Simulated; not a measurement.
# La2Se4V2O2, RPBE: a self-consistent calculation at fixed positions

Program: an electronic-structure code (development build), plane waves with its own PAW datasets. The cell is a slab in vacuum. It was generated, and needn't be a real material.

## Input

Lengths are in Å, energies in eV and positions fractional. Keys for the starting density, mixing and convergence are left out.

```yaml
crystal:
  lattice:
    - [3.804097, 0.0, 0.0]
    - [-0.066377, -8.408688, 0.0]
    - [0.0, 0.0, 21.62524778]
  atoms:
    - { symbol: La, position: [0.133547, 0.816595, 0.43391075] }
    - { symbol: La, position: [0.591185, 0.232463, 0.45654055] }
    - { symbol: Se, position: [0.536684, 0.808261, 0.55480304] }
    - { symbol: Se, position: [0.53114, 0.213451, 0.60694092] }
    - { symbol: Se, position: [0.54928, 0.536124, 0.39305908] }
    - { symbol: Se, position: [0.087502, 0.452906, 0.50523044] }
    - { symbol: V, position: [0.087873, 0.999379, 0.58306638] }
    - { symbol: V, position: [0.548814, 0.489256, 0.58178977] }
    - { symbol: O, position: [0.593381, 0.95804, 0.39930542] }
    - { symbol: O, position: [0.036766, 0.068027, 0.49284543] }
kpoints:
  mp_grid: { grid: [5, 2, 1], shift: [0.0, 0.0, 0.0] }
magnetization:
  spin_polarized: false
scf:
  occupations: { method: fermi_dirac }
  lower_state_search: "off"
hamiltonian:
  pseudopotentials: { kind: paw }
  xc: rpbe
efield:
  axis: 3
  dipole_correction: true
  amplitude: 0.143
basis:
  ecutwfc: 420
```

## Result

- Free energy: -41399.7959 eV per cell, -4139.9796 eV per atom (its zero depends on the PAW datasets)
- Energy extrapolated to zero smearing: -41399.5752 eV per cell
- Valence electrons: 124
- k-points at the start of the run: 6
- Spin: not polarised

Electrons near each atom are the smooth valence density's integral over a sphere (radii in Å: La 1.40, Se 1.40, V 1.40, O 0.95). The spheres may overlap, only waves up to 11 Å⁻¹ are summed, and the values aren't ionic charges.

| Atom | Electrons |
|---|---|
| La 1 | 8.27 |
| La 2 | 8.28 |
| Se 3 | 15.13 |
| Se 4 | 15.10 |
| Se 5 | 15.00 |
| Se 6 | 15.18 |
| V 7 | 12.01 |
| V 8 | 11.98 |
| O 9 | 5.60 |
| O 10 | 5.65 |

Long-wave Fourier components of the smooth valence density, as its integral over the cell times exp(-iG·r), in electrons:

| h k l | d, Å | Re | Im |
|---|---|---|---|
| 0 0 1 | 21.625 | -109 | 7.46 |
| 0 0 2 | 10.813 | 69.9 | -13.4 |
| 0 1 0 | 8.409 | -4.59 | -4.05 |
| 0 1 1 | 7.837 | 12.8 | 10.3 |
| 0 1 -1 | 7.837 | -4.90 | -4.47 |
| 0 0 3 | 7.208 | -22.9 | 16.6 |
| 0 1 2 | 6.638 | -14.6 | -11.3 |
| 0 1 -2 | 6.638 | 9.55 | 10.5 |
| 0 1 3 | 5.473 | 9.01 | 7.47 |
| 0 1 -3 | 5.473 | -5.66 | -10.3 |
| 0 0 4 | 5.406 | -15.3 | -16.4 |
| 0 1 4 | 4.548 | 1.02 | -1.87 |
| 0 1 -4 | 4.548 | -5.90 | 3.37 |
| 0 0 5 | 4.325 | 33.9 | 13.0 |

This state isn't known to be the ground state.
